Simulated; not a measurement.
# Mo2Sb4, r2SCAN: a self-consistent calculation at fixed positions

Program: an electronic-structure code (development build), plane waves with its own PAW datasets. The cell is a known structure type with other elements put in, then strained and with its atoms displaced. It was generated, and needn't be a real material.

## Input

Lengths are in Å, energies in eV and positions fractional. Keys for the starting density, mixing and convergence are left out.

```yaml
crystal:
  lattice:
    - [-0.015909, 3.484538, 0.043597]
    - [4.989696, -1.764125, 0.179442]
    - [-1.13136, 1.657011, -7.045496]
  atoms:
    - { symbol: Mo, position: [0.819295, 0.366526, 0.672448] }
    - { symbol: Mo, position: [0.200359, 0.626557, 0.323057] }
    - { symbol: Sb, position: [0.164383, 0.272522, 0.965272] }
    - { symbol: Sb, position: [0.901927, 0.747811, 0.059169] }
    - { symbol: Sb, position: [0.656941, 0.785291, 0.586872] }
    - { symbol: Sb, position: [0.401451, 0.200871, 0.384665] }
kpoints:
  mp_grid: { grid: [6, 4, 3], shift: [0.0, 0.5, 0.5] }
magnetization:
  spin_polarized: false
scf:
  occupations: { method: fermi_dirac }
  lower_state_search: "off"
hamiltonian:
  pseudopotentials: { kind: paw }
  xc: r2scan
basis:
  ecutwfc: 500
```

## Result

- Free energy: -35930.1272 eV per cell, -5988.3545 eV per atom (its zero depends on the PAW datasets)
- Energy extrapolated to zero smearing: -35930.0791 eV per cell
- Valence electrons: 88
- k-points at the start of the run: 36
- Spin: not polarised

Electrons near each atom are the smooth valence density's integral over a sphere (radii in Å: Mo 1.40, Sb 1.40). The spheres may overlap, only waves up to 11 Å⁻¹ are summed, and the values aren't ionic charges.

| Atom | Electrons |
|---|---|
| Mo 1 | 12.74 |
| Mo 2 | 12.99 |
| Sb 3 | 13.26 |
| Sb 4 | 13.29 |
| Sb 5 | 13.44 |
| Sb 6 | 13.38 |

Long-wave Fourier components of the smooth valence density, as its integral over the cell times exp(-iG·r), in electrons:

| h k l | d, Å | Re | Im |
|---|---|---|---|
| 0 0 1 | 7.014 | -7.32 | -4.02 |
| 0 1 0 | 4.888 | -10.7 | 0.09 |
| 0 1 -1 | 4.442 | -7.17 | -0.57 |
| 0 1 1 | 3.684 | 6.25 | -2.09 |
| 0 0 2 | 3.507 | 11.7 | -1.77 |
| 1 0 0 | 3.248 | 5.69 | -0.64 |
| 1 -1 1 | 3.239 | 3.43 | -0.27 |
| 1 -1 0 | 3.179 | 6.56 | -2.68 |
| 0 1 -2 | 3.159 | -10.7 | 0.96 |
| 1 0 1 | 3.121 | 1.52 | -3.94 |
| 1 0 -1 | 2.799 | 32.7 | -6.10 |
| 1 -1 2 | 2.749 | 21.8 | -1.75 |
| 1 -1 -1 | 2.642 | 16.4 | -1.55 |
| 0 1 2 | 2.616 | 20.3 | 1.64 |

This state isn't known to be the ground state.
